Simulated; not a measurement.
# Tl2Ta2O2, r2SCAN: a self-consistent calculation at fixed positions

Program: an electronic-structure code (development build), plane waves with its own PAW datasets. The cell is a known structure type with other elements put in, at an estimated volume. It was generated, and needn't be a real material.

## Input

Lengths are in Å, energies in eV and positions fractional. Keys for the starting density, mixing and convergence are left out.

```yaml
crystal:
  lattice:
    - [0.0, 3.239418, 0.0]
    - [5.756879, -1.619709, 0.0]
    - [1.597183, 0.0, -5.391999]
  atoms:
    - { symbol: Tl, position: [0.362, 0.724, 0.851] }
    - { symbol: Tl, position: [0.638, 0.276, 0.149] }
    - { symbol: Ta, position: [0.128, 0.256, 0.654] }
    - { symbol: Ta, position: [0.872, 0.744, 0.346] }
    - { symbol: O, position: [0.748, 0.496, 0.76] }
    - { symbol: O, position: [0.252, 0.504, 0.24] }
kpoints:
  mp_grid: { grid: [6, 3, 4], shift: [0.5, 0.0, 0.0] }
magnetization:
  spin_polarized: false
scf:
  occupations: { method: fermi_dirac }
  lower_state_search: "off"
hamiltonian:
  pseudopotentials: { kind: paw }
  xc: r2scan
basis:
  ecutwfc: 500
```

## Result

- Free energy: -43935.3000 eV per cell, -7322.5500 eV per atom (its zero depends on the PAW datasets)
- Energy extrapolated to zero smearing: -43935.2369 eV per cell
- Valence electrons: 64
- k-points at the start of the run: 36
- Spin: not polarised

Electrons near each atom are the smooth valence density's integral over a sphere (radii in Å: Tl 1.40, Ta 1.40, O 0.95). The spheres may overlap, only waves up to 11 Å⁻¹ are summed, and the values aren't ionic charges.

| Atom | Electrons |
|---|---|
| Tl 1 | 11.51 |
| Tl 2 | 11.51 |
| Ta 3 | 10.91 |
| Ta 4 | 10.91 |
| O 5 | 5.76 |
| O 6 | 5.76 |

Long-wave Fourier components of the smooth valence density, as its integral over the cell times exp(-iG·r), in electrons:

| h k l | d, Å | Re | Im |
|---|---|---|---|
| 0 1 0 | 5.520 | -15.0 | 0.00 |
| 0 0 1 | 5.392 | 1.38 | 0.00 |
| 0 1 1 | 4.558 | -1.78 | 0.00 |
| 0 1 -1 | 3.404 | -1.74 | 0.00 |
| 1 0 0 | 3.108 | -0.18 | 0.00 |
| 1 -1 0 | 3.108 | -0.18 | 0.00 |
| 0 2 1 | 2.800 | 2.06 | 0.00 |
| 1 0 1 | 2.791 | -3.11 | 0.00 |
| 1 -1 -1 | 2.791 | -3.11 | 0.00 |
| 0 2 0 | 2.760 | -15.4 | 0.00 |
| 0 1 2 | 2.750 | -13.7 | 0.00 |
| 0 0 2 | 2.696 | -15.7 | 0.00 |
| 1 0 -1 | 2.604 | -14.3 | 0.00 |
| 1 -1 1 | 2.604 | -14.3 | 0.00 |

This state isn't known to be the ground state.
